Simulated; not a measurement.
# P2Fe2Se5S, PBE: a self-consistent calculation at fixed positions

Program: an electronic-structure code (development build), plane waves with its own PAW datasets. The cell is a crystal's, with a point defect. It was generated, and needn't be a real material.

## Input

Lengths are in Å, energies in eV and positions fractional. Keys for the starting density, mixing and convergence are left out.

```yaml
crystal:
  lattice:
    - [6.215181, -0.035292, 0.021799]
    - [-3.138155, 5.44832, -0.025917]
    - [-3.094814, 1.809603, 6.63593]
  atoms:
    - { symbol: P, position: [0.557519, 0.447821, 0.669678] }
    - { symbol: Fe, position: [0.82158, 0.174982, 0.484852] }
    - { symbol: Fe, position: [0.160772, 0.834906, 0.497737] }
    - { symbol: Se, position: [0.586295, 0.061895, 0.745877] }
    - { symbol: Se, position: [0.94102, 0.773486, 0.739056] }
    - { symbol: Se, position: [0.22573, 0.424647, 0.752359] }
    - { symbol: P, position: [0.429165, 0.554959, 0.322815] }
    - { symbol: Se, position: [0.408036, 0.9215, 0.233812] }
    - { symbol: Se, position: [0.087828, 0.263203, 0.246935] }
    - { symbol: S, position: [0.75298, 0.59391, 0.235134] }
kpoints:
  mp_grid: { grid: [4, 4, 3], shift: [0.0, 0.5, 0.5] }
magnetization:
  spin_polarized: false
scf:
  occupations: { method: fermi_dirac, width: 0.0284 }
  lower_state_search: "off"
hamiltonian:
  pseudopotentials: { kind: paw }
  xc: pbe
basis:
  ecutwfc: 420
```

## Result

- Free energy: -38718.8357 eV per cell, -3871.8836 eV per atom (its zero depends on the PAW datasets)
- Energy extrapolated to zero smearing: -38718.8319 eV per cell
- Valence electrons: 128
- k-points at the start of the run: 24
- Spin: not polarised

Electrons near each atom are the smooth valence density's integral over a sphere (radii in Å: P 1.39, Fe 1.40, Se 1.40, S 1.32). The spheres may overlap, only waves up to 11 Å⁻¹ are summed, and the values aren't ionic charges.

| Atom | Electrons |
|---|---|
| P 1 | 4.74 |
| Fe 2 | 15.27 |
| Fe 3 | 15.33 |
| Se 4 | 14.90 |
| Se 5 | 14.99 |
| Se 6 | 14.91 |
| P 7 | 5.21 |
| Se 8 | 15.04 |
| Se 9 | 15.22 |
| S 10 | 5.18 |

Long-wave Fourier components of the smooth valence density, as its integral over the cell times exp(-iG·r), in electrons:

| h k l | d, Å | Re | Im |
|---|---|---|---|
| 0 0 1 | 6.652 | -32.1 | 7.85 |
| 0 1 0 | 5.247 | 16.9 | -2.92 |
| 1 -1 -1 | 5.219 | 2.46 | -1.54 |
| 1 0 0 | 5.188 | 10.8 | -11.3 |
| 1 -1 0 | 4.781 | -17.4 | 9.36 |
| 0 1 1 | 4.759 | -16.1 | -5.17 |
| 1 0 -1 | 4.721 | -2.25 | -3.81 |
| 0 1 -1 | 3.684 | -3.91 | 5.26 |
| 1 0 1 | 3.660 | -20.3 | 0.15 |
| 1 -1 -2 | 3.655 | -2.26 | -11.4 |
| 0 0 2 | 3.326 | -38.4 | -2.74 |
| 1 -1 1 | 3.227 | 17.5 | 5.16 |
| 0 1 2 | 3.208 | 7.93 | 1.26 |
| 1 0 -2 | 3.198 | 10.7 | 9.13 |

This state isn't known to be the ground state.
